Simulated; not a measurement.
# Rh4Ge4Tb4, a composed functional: a self-consistent calculation at fixed positions

Program: an electronic-structure code (development build), plane waves with its own PAW datasets. The cell is a crystal's, with a point defect. It was generated, and needn't be a real material.

## Input

Lengths are in Å, energies in eV and positions fractional. Keys for the starting density, mixing and convergence are left out.

```yaml
crystal:
  lattice:
    - [6.799536, 0.200092, 0.049546]
    - [0.12423, 4.309531, -0.069402]
    - [0.053613, -0.120959, 7.855497]
  atoms:
    - { symbol: Rh, position: [0.83726, 0.249016, 0.563571] }
    - { symbol: Ge, position: [0.643359, 0.747046, 0.083201] }
    - { symbol: Ge, position: [0.340418, 0.20752, 0.929074] }
    - { symbol: Ge, position: [0.172177, 0.738867, 0.427111] }
    - { symbol: Rh, position: [0.218029, 0.231145, 0.603843] }
    - { symbol: Ge, position: [0.270392, 0.768893, 0.113434] }
    - { symbol: Rh, position: [0.727142, 0.242808, 0.901867] }
    - { symbol: Rh, position: [0.796166, 0.742109, 0.379308] }
    - { symbol: Tb, position: [0.983495, 0.294461, 0.196054] }
    - { symbol: Tb, position: [0.51321, 0.767988, 0.682481] }
    - { symbol: Tb, position: [0.501086, 0.253555, 0.318053] }
    - { symbol: Tb, position: [0.976623, 0.73242, 0.796308] }
kpoints:
  mp_grid: { grid: [3, 4, 3], shift: [0.5, 0.0, 0.0] }
magnetization:
  spin_polarized: false
scf:
  occupations: { method: fermi_dirac }
hamiltonian:
  pseudopotentials: { kind: paw }
  xc: { exchange: r2scan, correlation: pbe }
basis:
  ecutwfc: 500
```

## Result

- Free energy: -82676.3210 eV per cell, -6889.6934 eV per atom (its zero depends on the PAW datasets)
- Energy extrapolated to zero smearing: -82676.1186 eV per cell
- Valence electrons: 200
- k-points at the start of the run: 19
- Spin: not polarised

Electrons near each atom are the smooth valence density's integral over a sphere (radii in Å: Rh 1.40, Ge 1.40, Tb 1.40). The spheres may overlap, only waves up to 11 Å⁻¹ are summed, and the values aren't ionic charges.

| Atom | Electrons |
|---|---|
| Rh 1 | 16.37 |
| Ge 2 | 13.16 |
| Ge 3 | 13.02 |
| Ge 4 | 13.16 |
| Rh 5 | 16.39 |
| Ge 6 | 13.22 |
| Rh 7 | 16.39 |
| Rh 8 | 16.52 |
| Tb 9 | 16.94 |
| Tb 10 | 16.84 |
| Tb 11 | 16.88 |
| Tb 12 | 16.85 |

Long-wave Fourier components of the smooth valence density, as the integral over the cell of the density times exp(-iG·r), in electrons:

| h k l | d, Å | Re | Im |
|---|---|---|---|
| 0 0 1 | 7.852 | -8.03 | -0.94 |
| 1 0 0 | 6.790 | 2.66 | 9.15 |
| 1 0 1 | 5.176 | -10.3 | 1.95 |
| 1 0 -1 | 5.097 | -9.97 | 1.45 |
| 0 1 0 | 4.302 | 0.70 | -3.40 |
| 0 0 2 | 3.926 | -2.27 | -0.81 |
| 0 1 -1 | 3.825 | 0.74 | -6.20 |
| 1 1 0 | 3.735 | -8.02 | -5.66 |
| 0 1 1 | 3.723 | 2.52 | 6.44 |
| 1 -1 0 | 3.542 | -8.18 | -4.50 |
| 1 0 2 | 3.422 | -18.1 | -2.94 |
| 1 1 -1 | 3.398 | -0.32 | 0.33 |
| 2 0 0 | 3.395 | -10.7 | 6.30 |
| 1 0 -2 | 3.376 | 11.8 | -3.83 |

This state isn't known to be the ground state. Spin polarisation was switched off, and a magnetic state may lie much lower.
